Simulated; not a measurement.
# O5PdTlBa2, PBE: a self-consistent calculation at fixed positions

Program: an electronic-structure code (development build), plane waves with its own PAW datasets. The cell is a known structure type with other elements put in, then strained and with its atoms displaced. It was generated, and needn't be a real material.

## Input

Lengths are in Å, energies in eV and positions fractional. Keys for the starting density, mixing and convergence are left out.

```yaml
crystal:
  lattice:
    - [3.871919, 0.006081, -0.044853]
    - [0.006081, 3.837566, -0.049478]
    - [-0.111142, -0.122602, 9.6511]
  atoms:
    - { symbol: O, position: [0.498879, 0.484571, 0.998945] }
    - { symbol: Pd, position: [0.999354, 0.001018, 0.497311] }
    - { symbol: O, position: [0.491646, 0.00022, 0.498035] }
    - { symbol: O, position: [0.995733, 0.497789, 0.503086] }
    - { symbol: Tl, position: [0.011201, 0.988159, 0.996642] }
    - { symbol: O, position: [0.98761, 0.990005, 0.300701] }
    - { symbol: O, position: [0.001727, 0.012865, 0.701956] }
    - { symbol: Ba, position: [0.487703, 0.502584, 0.303523] }
    - { symbol: Ba, position: [0.509889, 0.498289, 0.693607] }
kpoints:
  mp_grid: { grid: [5, 5, 2], shift: [0.5, 0.0, 0.5] }
magnetization:
  spin_polarized: false
scf:
  occupations: { method: fermi_dirac }
  lower_state_search: "off"
hamiltonian:
  pseudopotentials: { kind: paw }
  xc: pbe
basis:
  ecutwfc: 420
```

## Result

- Free energy: -33152.8078 eV per cell, -3683.6453 eV per atom (its zero depends on the PAW datasets)
- Energy extrapolated to zero smearing: -33152.7376 eV per cell
- Valence electrons: 81
- k-points at the start of the run: 25
- Spin: not polarised

Electrons near each atom are the smooth valence density's integral over a sphere (radii in Å: O 0.95, Pd 1.40, Tl 1.40, Ba 1.40). The spheres may overlap, only waves up to 11 Å⁻¹ are summed, and the values aren't ionic charges.

| Atom | Electrons |
|---|---|
| O 1 | 5.40 |
| Pd 2 | 18.47 |
| O 3 | 5.77 |
| O 4 | 5.79 |
| Tl 5 | 11.09 |
| O 6 | 5.66 |
| O 7 | 5.63 |
| Ba 8 | 7.47 |
| Ba 9 | 7.47 |

Long-wave Fourier components of the smooth valence density, as its integral over the cell times exp(-iG·r), in electrons:

| h k l | d, Å | Re | Im |
|---|---|---|---|
| 0 0 1 | 9.647 | -20.5 | 0.04 |
| 0 0 2 | 4.823 | 22.2 | 0.87 |
| 1 0 0 | 3.871 | 16.9 | -0.45 |
| 0 1 0 | 3.837 | 16.9 | -0.09 |
| 1 0 -1 | 3.622 | -9.44 | -0.76 |
| 0 1 -1 | 3.597 | -10.3 | 0.49 |
| 1 0 1 | 3.564 | -9.77 | -0.47 |
| 0 1 1 | 3.534 | -8.76 | 0.09 |
| 0 0 3 | 3.216 | 5.22 | 0.03 |
| 1 0 -2 | 3.054 | 11.9 | -1.34 |
| 0 1 -2 | 3.041 | 12.4 | -1.14 |
| 1 0 2 | 2.986 | 11.7 | -0.23 |
| 0 1 2 | 2.966 | 11.1 | 1.12 |
| 1 1 0 | 2.729 | 26.6 | 0.29 |

This state isn't known to be the ground state.
